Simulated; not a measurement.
# Hf4Pt12, PBE: a self-consistent calculation at fixed positions

Program: an electronic-structure code (development build), plane waves with its own PAW datasets. The cell is a known structure type with other elements put in, then strained and with its atoms displaced. It was generated, and needn't be a real material.

## Input

Lengths are in Å, energies in eV and positions fractional. Keys for the starting density, mixing and convergence are left out.

```yaml
crystal:
  lattice:
    - [2.830265, 4.805866, 0.02544]
    - [-2.76135, 4.766078, -0.00747]
    - [0.054155, 0.017073, 9.344189]
  atoms:
    - { symbol: Hf, position: [0.999901, 0.950466, 0.025062] }
    - { symbol: Hf, position: [0.999655, 0.996048, 0.495354] }
    - { symbol: Hf, position: [0.353373, 0.310272, 0.276017] }
    - { symbol: Hf, position: [0.656421, 0.699172, 0.749903] }
    - { symbol: Pt, position: [0.809465, 0.850486, 0.250069] }
    - { symbol: Pt, position: [0.136896, 0.646786, 0.760215] }
    - { symbol: Pt, position: [0.285914, 0.861918, 0.249929] }
    - { symbol: Pt, position: [0.185661, 0.127471, 0.761298] }
    - { symbol: Pt, position: [0.852213, 0.33852, 0.234063] }
    - { symbol: Pt, position: [0.594753, 0.22324, 0.776782] }
    - { symbol: Pt, position: [0.553361, 0.479957, 0.02123] }
    - { symbol: Pt, position: [0.501852, 0.980509, 0.539392] }
    - { symbol: Pt, position: [0.001444, 0.508393, 0.995383] }
    - { symbol: Pt, position: [0.506032, 0.533385, 0.45895] }
    - { symbol: Pt, position: [0.475504, 0.052449, 0.979902] }
    - { symbol: Pt, position: [0.025363, 0.473156, 0.514747] }
kpoints:
  mp_grid: { grid: [4, 4, 2], shift: [0.0, 0.5, 0.5] }
magnetization:
  spin_polarized: false
scf:
  occupations: { method: fermi_dirac }
  lower_state_search: "off"
hamiltonian:
  pseudopotentials: { kind: paw }
  xc: pbe
basis:
  ecutwfc: 420
```

## Result

- Free energy: -213170.4023 eV per cell, -13323.1501 eV per atom (its zero depends on the PAW datasets)
- Energy extrapolated to zero smearing: -213170.3337 eV per cell
- Valence electrons: 320
- k-points at the start of the run: 16
- Spin: not polarised

Electrons near each atom are the smooth valence density's integral over a sphere (radii in Å: Hf 1.40, Pt 1.40). The spheres may overlap, only waves up to 11 Å⁻¹ are summed, and the values aren't ionic charges.

| Atom | Electrons |
|---|---|
| Hf 1 | 24.47 |
| Hf 2 | 24.11 |
| Hf 3 | 24.29 |
| Hf 4 | 24.48 |
| Pt 5 | 17.28 |
| Pt 6 | 17.34 |
| Pt 7 | 17.43 |
| Pt 8 | 17.40 |
| Pt 9 | 17.42 |
| Pt 10 | 17.45 |
| Pt 11 | 17.33 |
| Pt 12 | 17.41 |
| Pt 13 | 17.40 |
| Pt 14 | 17.34 |
| Pt 15 | 17.49 |
| Pt 16 | 17.21 |

Long-wave Fourier components of the smooth valence density, as its integral over the cell times exp(-iG·r), in electrons:

| h k l | d, Å | Re | Im |
|---|---|---|---|
| 0 0 1 | 9.344 | 3.40 | -2.71 |
| 1 0 0 | 4.858 | 3.90 | -3.56 |
| 0 1 0 | 4.798 | 12.4 | 1.59 |
| 1 1 0 | 4.786 | -2.06 | 5.01 |
| 0 0 2 | 4.672 | -3.46 | 5.49 |
| 1 0 1 | 4.331 | -4.37 | -0.94 |
| 1 0 -1 | 4.289 | 8.83 | 15.7 |
| 0 1 -1 | 4.282 | 13.5 | -1.70 |
| 1 1 1 | 4.266 | 10.5 | -11.7 |
| 0 1 1 | 4.254 | -15.8 | -2.38 |
| 1 1 -1 | 4.253 | -6.38 | 29.6 |
| 1 0 2 | 3.388 | 34.1 | -9.21 |
| 0 1 -2 | 3.361 | 3.58 | 11.4 |
| 1 1 2 | 3.349 | 14.7 | 1.34 |

This state isn't known to be the ground state.
